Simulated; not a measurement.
# Mn2TaN3, a composed functional: a self-consistent calculation at fixed positions

Program: an electronic-structure code (development build), plane waves with its own PAW datasets. The cell is a known structure type with other elements put in, then strained and with its atoms displaced. It was generated, and needn't be a real material.

## Input

Lengths are in Å, energies in eV and positions fractional. Keys for the starting density, mixing and convergence are left out.

```yaml
crystal:
  lattice:
    - [2.674329, 4.631987, 0.001406]
    - [-2.673203, 4.631337, 0.000959]
    - [0.000301, 0.000918, 3.596156]
  atoms:
    - { symbol: Mn, position: [0.328151, 0.33823, 0.484694], spin: 4.5 }
    - { symbol: Mn, position: [0.671418, 0.666166, 0.508845], spin: 4.5 }
    - { symbol: Ta, position: [0.993081, 0.008635, 0.008554], spin: 0.0 }
    - { symbol: "N", position: [0.490785, 0.499339, 0.002846], spin: 0.0 }
    - { symbol: "N", position: [0.49944, 0.996679, 0.990122], spin: 0.0 }
    - { symbol: "N", position: [0.001098, 0.501082, 0.008244], spin: 0.0 }
kpoints:
  mp_grid: { grid: [2, 2, 3], shift: [0, 0, 0] }
magnetization:
  spin_polarized: true
scf:
  occupations: { method: fermi_dirac }
hamiltonian:
  pseudopotentials: { kind: paw }
  xc:
    exchange: hjs_pbesol
    correlation: pbesol
    exx: { coeff: 0.306, omega: 0.277 }
basis:
  ecutwfc: 420
```

## Result

The hybrid ran on the mesh above. Its free energy and density were then corrected to a 4×4×5 mesh, by adding the change that a PBEsol run showed between the two meshes.

- Free energy: -18738.7341 eV per cell, -3123.1224 eV per atom (its zero depends on the PAW datasets)
- Valence electrons: 58
- k-points at the start of the run: 8
- Spin: collinear
- Total spin moment of the cell: about 4.9 μB

Electrons near each atom are the smooth valence density's integral over a sphere (radii in Å: Mn 1.40, Ta 1.40, N 1.02). The spheres may overlap, only waves up to 11 Å⁻¹ are summed, and the values aren't ionic charges. The spin moments are the program's own, from other spheres that don't overlap.

| Atom | Electrons | Spin moment, μB |
|---|---|---|
| Mn 1 | 13.89 | 4.17 |
| Mn 2 | 13.86 | 4.20 |
| Ta 3 | 10.44 | -0.71 |
| N 4 | 4.53 | -0.80 |
| N 5 | 4.53 | -0.80 |
| N 6 | 4.55 | -0.76 |

Long-wave Fourier components of the smooth valence density, as its integral over the cell times exp(-iG·r), in electrons:

| h k l | d, Å | Re | Im |
|---|---|---|---|
| 1 0 0 | 4.632 | -6.80 | 0.10 |
| 1 1 0 | 4.632 | -7.80 | 0.28 |
| 0 1 0 | 4.631 | -7.86 | -0.23 |
| 0 0 1 | 3.596 | -3.43 | -0.89 |
| 1 1 1 | 2.841 | 14.1 | -0.22 |
| 1 0 1 | 2.841 | 10.7 | -0.41 |
| 0 1 1 | 2.840 | 11.5 | -0.07 |
| 0 1 -1 | 2.840 | 14.1 | -0.75 |
| 1 0 -1 | 2.840 | 13.3 | 0.46 |
| 1 1 -1 | 2.840 | 11.5 | 0.21 |
| 2 1 0 | 2.674 | 21.7 | -0.25 |
| 1 -1 0 | 2.674 | 21.6 | 1.05 |
| 1 2 0 | 2.674 | 21.7 | -1.27 |
| 2 0 0 | 2.316 | 2.53 | 0.65 |

This state isn't known to be the ground state.
